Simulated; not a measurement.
# GaSi2Co6, r2SCAN: a self-consistent calculation at fixed positions

Program: an electronic-structure code (development build), plane waves with its own PAW datasets. The cell is disordered. It was generated, and needn't be a real material.

## Input

Lengths are in Å, energies in eV and positions fractional. Keys for the starting density, mixing and convergence are left out.

```yaml
crystal:
  lattice:
    - [5.106828, 0.500935, 0.085323]
    - [-0.094194, 4.207387, 0.591857]
    - [0.512365, -0.760192, 4.93571]
  atoms:
    - { symbol: Ga, position: [0.904957, 0.274922, 0.376047] }
    - { symbol: Si, position: [0.321649, 0.216044, 0.531832] }
    - { symbol: Si, position: [0.587569, 0.559764, 0.183467] }
    - { symbol: Co, position: [0.889523, 0.474794, 0.816826] }
    - { symbol: Co, position: [0.699159, 0.032877, 0.01644] }
    - { symbol: Co, position: [0.044092, 0.753902, 0.217764] }
    - { symbol: Co, position: [0.68622, 0.848333, 0.542351] }
    - { symbol: Co, position: [0.302288, 0.768231, 0.810554] }
    - { symbol: Co, position: [0.262983, 0.268731, 0.045354] }
kpoints:
  mp_grid: { grid: [4, 4, 4], shift: [0.5, 0.0, 0.5] }
magnetization:
  spin_polarized: false
scf:
  occupations: { method: fermi_dirac }
  lower_state_search: "off"
hamiltonian:
  pseudopotentials: { kind: paw }
  xc: r2scan
basis:
  ecutwfc: 500
```

## Result

- Free energy: -35853.0949 eV per cell, -3983.6772 eV per atom (its zero depends on the PAW datasets)
- Energy extrapolated to zero smearing: -35852.8583 eV per cell
- Valence electrons: 123
- k-points at the start of the run: 32
- Spin: not polarised

Electrons near each atom are the smooth valence density's integral over a sphere (radii in Å: Ga 1.40, Si 1.40, Co 1.39). The spheres may overlap, only waves up to 11 Å⁻¹ are summed, and the values aren't ionic charges.

| Atom | Electrons |
|---|---|
| Ga 1 | 12.97 |
| Si 2 | 3.48 |
| Si 3 | 4.01 |
| Co 4 | 16.98 |
| Co 5 | 17.09 |
| Co 6 | 17.09 |
| Co 7 | 17.15 |
| Co 8 | 16.89 |
| Co 9 | 17.18 |

Long-wave Fourier components of the smooth valence density, as its integral over the cell times exp(-iG·r), in electrons:

| h k l | d, Å | Re | Im |
|---|---|---|---|
| 1 0 0 | 5.089 | 15.4 | 9.85 |
| 0 0 1 | 4.992 | 20.4 | 1.54 |
| 0 1 0 | 4.236 | 5.44 | 9.30 |
| 1 0 1 | 3.766 | -0.99 | -29.6 |
| 1 0 -1 | 3.391 | -0.11 | -3.86 |
| 1 1 0 | 3.390 | -16.9 | 6.19 |
| 0 1 -1 | 3.268 | 9.55 | -3.36 |
| 0 1 1 | 3.193 | -10.4 | -18.2 |
| 1 -1 0 | 3.136 | -18.0 | 12.1 |
| 1 1 1 | 2.873 | 18.5 | 10.3 |
| 1 -1 1 | 2.759 | -11.1 | -22.2 |
| 1 1 -1 | 2.740 | -20.9 | 16.9 |
| 1 -1 -1 | 2.563 | -0.45 | 7.27 |
| 2 0 0 | 2.544 | -22.7 | 6.61 |

This state isn't known to be the ground state.
